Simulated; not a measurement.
# AlSe3Lu, r2SCAN: a self-consistent calculation at fixed positions

Program: an electronic-structure code (development build), plane waves with its own PAW datasets. The cell is a crystal's, with a point defect. It was generated, and needn't be a real material.

## Input

Lengths are in Å, energies in eV and positions fractional. Keys for the starting density, mixing and convergence are left out.

```yaml
crystal:
  lattice:
    - [4.766563, -0.001752, -0.022839]
    - [-0.001752, 4.74027, -0.004806]
    - [-0.022839, -0.004806, 4.753699]
  atoms:
    - { symbol: Al, position: [0.00384, 0.515515, 0.510079] }
    - { symbol: Se, position: [0.480221, 0.991117, 0.504105] }
    - { symbol: Se, position: [0.465554, 0.553007, 0.007487] }
    - { symbol: Lu, position: [0.988085, 0.037631, 0.980578] }
    - { symbol: Se, position: [0.504821, 0.445735, 0.47689] }
kpoints:
  mp_grid: { grid: [4, 4, 4], shift: [0.5, 0.5, 0.0] }
magnetization:
  spin_polarized: false
scf:
  occupations: { method: fermi_dirac, width: 0.0166 }
  lower_state_search: "off"
hamiltonian:
  pseudopotentials: { kind: paw }
  xc: r2scan
basis:
  ecutwfc: 500
```

## Result

- Free energy: -31716.5185 eV per cell, -6343.3037 eV per atom (its zero depends on the PAW datasets)
- Energy extrapolated to zero smearing: -31716.5173 eV per cell
- Valence electrons: 76
- k-points at the start of the run: 32
- Spin: not polarised

Electrons near each atom are the smooth valence density's integral over a sphere (radii in Å: Al 1.40, Se 1.40, Lu 1.40). The spheres may overlap, only waves up to 11 Å⁻¹ are summed, and the values aren't ionic charges.

| Atom | Electrons |
|---|---|
| Al 1 | 2.14 |
| Se 2 | 15.32 |
| Se 3 | 15.23 |
| Lu 4 | 22.62 |
| Se 5 | 15.76 |

Long-wave Fourier components of the smooth valence density, as its integral over the cell times exp(-iG·r), in electrons:

| h k l | d, Å | Re | Im |
|---|---|---|---|
| 1 0 0 | 4.766 | -17.5 | -2.66 |
| 0 0 1 | 4.753 | 5.86 | 0.47 |
| 0 1 0 | 4.740 | 6.71 | -4.04 |
| 1 0 -1 | 3.382 | 29.1 | -4.28 |
| 1 -1 0 | 3.362 | 25.7 | 6.58 |
| 0 1 -1 | 3.360 | 6.19 | -1.76 |
| 1 1 0 | 3.360 | 28.3 | -2.74 |
| 0 1 1 | 3.353 | 6.48 | 7.24 |
| 1 0 1 | 3.350 | 28.5 | 4.11 |
| 1 1 -1 | 2.754 | 26.1 | -4.85 |
| 1 -1 -1 | 2.752 | 26.0 | 14.8 |
| 1 -1 1 | 2.738 | 24.2 | 14.4 |
| 1 1 1 | 2.733 | 27.4 | -5.25 |
| 2 0 0 | 2.383 | 40.9 | 7.73 |

This state isn't known to be the ground state.
